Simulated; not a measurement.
# Li3DyCl4, PBE: a self-consistent calculation at fixed positions

Program: an electronic-structure code (development build), plane waves with its own PAW datasets. The cell is a crystal's, with a point defect. It was generated, and needn't be a real material.

## Input

Lengths are in Å, energies in eV and positions fractional. Keys for the starting density, mixing and convergence are left out.

```yaml
crystal:
  lattice:
    - [-5.371165, 0.002982, -0.078964]
    - [0.078964, 0.049561, 5.047624]
    - [2.722082, 5.200304, 2.612855]
  atoms:
    - { symbol: Li, position: [0.030526, 0.983951, 0.00675] }
    - { symbol: Dy, position: [0.499082, 0.512474, 0.005494] }
    - { symbol: Li, position: [0.745605, 0.777468, 0.508289] }
    - { symbol: Li, position: [0.245383, 0.248779, 0.470637] }
    - { symbol: Cl, position: [0.728007, 0.23527, 0.499537] }
    - { symbol: Cl, position: [0.247586, 0.737206, 0.493956] }
    - { symbol: Cl, position: [0.985469, 0.515277, 0.994026] }
    - { symbol: Cl, position: [0.495635, 0.008452, 0.006642] }
kpoints:
  mp_grid: { grid: [4, 4, 4], shift: [0.5, 0.5, 0.5] }
magnetization:
  spin_polarized: false
scf:
  occupations: { method: fermi_dirac }
  lower_state_search: "off"
hamiltonian:
  pseudopotentials: { kind: paw }
  xc: pbe
basis:
  ecutwfc: 420
```

## Result

- Free energy: -15545.9537 eV per cell, -1943.2442 eV per atom (its zero depends on the PAW datasets)
- Energy extrapolated to zero smearing: -15545.5875 eV per cell
- Valence electrons: 57
- k-points at the start of the run: 32
- Spin: not polarised

Electrons near each atom are the smooth valence density's integral over a sphere (radii in Å: Li 1.40, Dy 1.40, Cl 1.28). The spheres may overlap, only waves up to 11 Å⁻¹ are summed, and the values aren't ionic charges.

| Atom | Electrons |
|---|---|
| Li 1 | 2.69 |
| Dy 2 | 18.30 |
| Li 3 | 2.73 |
| Li 4 | 2.66 |
| Cl 5 | 6.32 |
| Cl 6 | 6.30 |
| Cl 7 | 6.34 |
| Cl 8 | 6.39 |

Long-wave Fourier components of the smooth valence density, as its integral over the cell times exp(-iG·r), in electrons:

| h k l | d, Å | Re | Im |
|---|---|---|---|
| 0 0 1 | 5.176 | 14.5 | -1.26 |
| 1 0 0 | 4.769 | -14.8 | -0.25 |
| 1 0 -1 | 4.763 | -12.7 | -1.07 |
| 0 1 1 | 4.570 | -14.5 | 1.79 |
| 0 1 0 | 4.501 | -13.2 | 1.69 |
| 1 -1 -1 | 3.734 | 12.6 | -0.48 |
| 1 1 0 | 3.622 | 12.3 | 0.58 |
| 1 -1 -2 | 3.047 | 3.75 | 0.89 |
| 1 -1 0 | 3.009 | 4.06 | 0.07 |
| 1 1 1 | 2.989 | 4.16 | -2.77 |
| 1 1 -1 | 2.947 | 4.37 | -1.93 |
| 1 0 1 | 2.905 | -11.0 | 0.40 |
| 1 0 -2 | 2.901 | -12.2 | -1.39 |
| 0 1 2 | 2.874 | -9.60 | 1.52 |

This state isn't known to be the ground state.
